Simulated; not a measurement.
# VKF3, r2SCAN0: a self-consistent calculation at fixed positions

Program: an electronic-structure code (development build), plane waves with its own PAW datasets. The cell is a known structure type with other elements put in, at an estimated volume. It was generated, and needn't be a real material.

## Input

Lengths are in Å, energies in eV and positions fractional. Keys for the starting density, mixing and convergence are left out.

```yaml
crystal:
  lattice:
    - [4.143232, 0.0, 0.0]
    - [0.0, 4.143232, 0.0]
    - [0.0, 0.0, 4.143232]
  atoms:
    - { symbol: V, position: [0.0, 0.0, 0.0], spin: 2.0 }
    - { symbol: K, position: [0.5, 0.5, 0.5] }
    - { symbol: F, position: [0.5, 0.0, 0.0] }
    - { symbol: F, position: [0.0, 0.5, 0.0] }
    - { symbol: F, position: [0.0, 0.0, 0.5] }
kpoints:
  mp_grid: { grid: [3, 3, 3], shift: [0, 0, 0] }
magnetization:
  spin_polarized: true
scf:
  occupations: { method: fermi_dirac, width: 0.0245 }
hamiltonian:
  pseudopotentials: { kind: paw }
  xc: r2scan0
basis:
  ecutwfc: 500
```

## Result

The hybrid ran on the mesh above. Its free energy and density were then corrected to a 4×4×4 mesh, by adding the change that an r2SCAN run showed between the two meshes.

- Free energy: -6893.5870 eV per cell, -1378.7174 eV per atom (its zero depends on the PAW datasets)
- Valence electrons: 43
- k-points at the start of the run: 4
- Spin: collinear
- Total spin moment of the cell: about 3.0 μB

Electrons near each atom are the smooth valence density's integral over a sphere (radii in Å: V 1.40, K 1.40, F 0.96). The spheres may overlap, only waves up to 11 Å⁻¹ are summed, and the values aren't ionic charges. The spin moments are the program's own, from other spheres that don't overlap.

| Atom | Electrons | Spin moment, μB |
|---|---|---|
| V 1 | 12.28 | 2.30 |
| K 2 | 7.82 | 0.00 |
| F 3 | 6.79 | 0.03 |
| F 4 | 6.79 | 0.03 |
| F 5 | 6.79 | 0.03 |

Long-wave Fourier components of the smooth valence density, as its integral over the cell times exp(-iG·r), in electrons:

| h k l | d, Å | Re | Im |
|---|---|---|---|
| 0 0 1 | 4.143 | 9.89 | 0.00 |
| 0 1 0 | 4.143 | 9.89 | 0.00 |
| 1 0 0 | 4.143 | 9.89 | 0.00 |
| 0 1 1 | 2.930 | 7.70 | 0.00 |
| 0 1 -1 | 2.930 | 7.70 | 0.00 |
| 1 0 1 | 2.930 | 7.70 | 0.00 |
| 1 0 -1 | 2.930 | 7.70 | 0.00 |
| 1 1 0 | 2.930 | 7.70 | 0.00 |
| 1 -1 0 | 2.930 | 7.70 | 0.00 |
| 1 1 1 | 2.392 | -11.2 | 0.00 |
| 1 1 -1 | 2.392 | -11.2 | 0.00 |
| 1 -1 1 | 2.392 | -11.2 | 0.00 |
| 1 -1 -1 | 2.392 | -11.2 | 0.00 |
| 0 0 2 | 2.072 | 21.8 | 0.00 |

This state isn't known to be the ground state. A hybrid can settle in a wrong state on a partly filled d or f shell, so these values are doubtful.
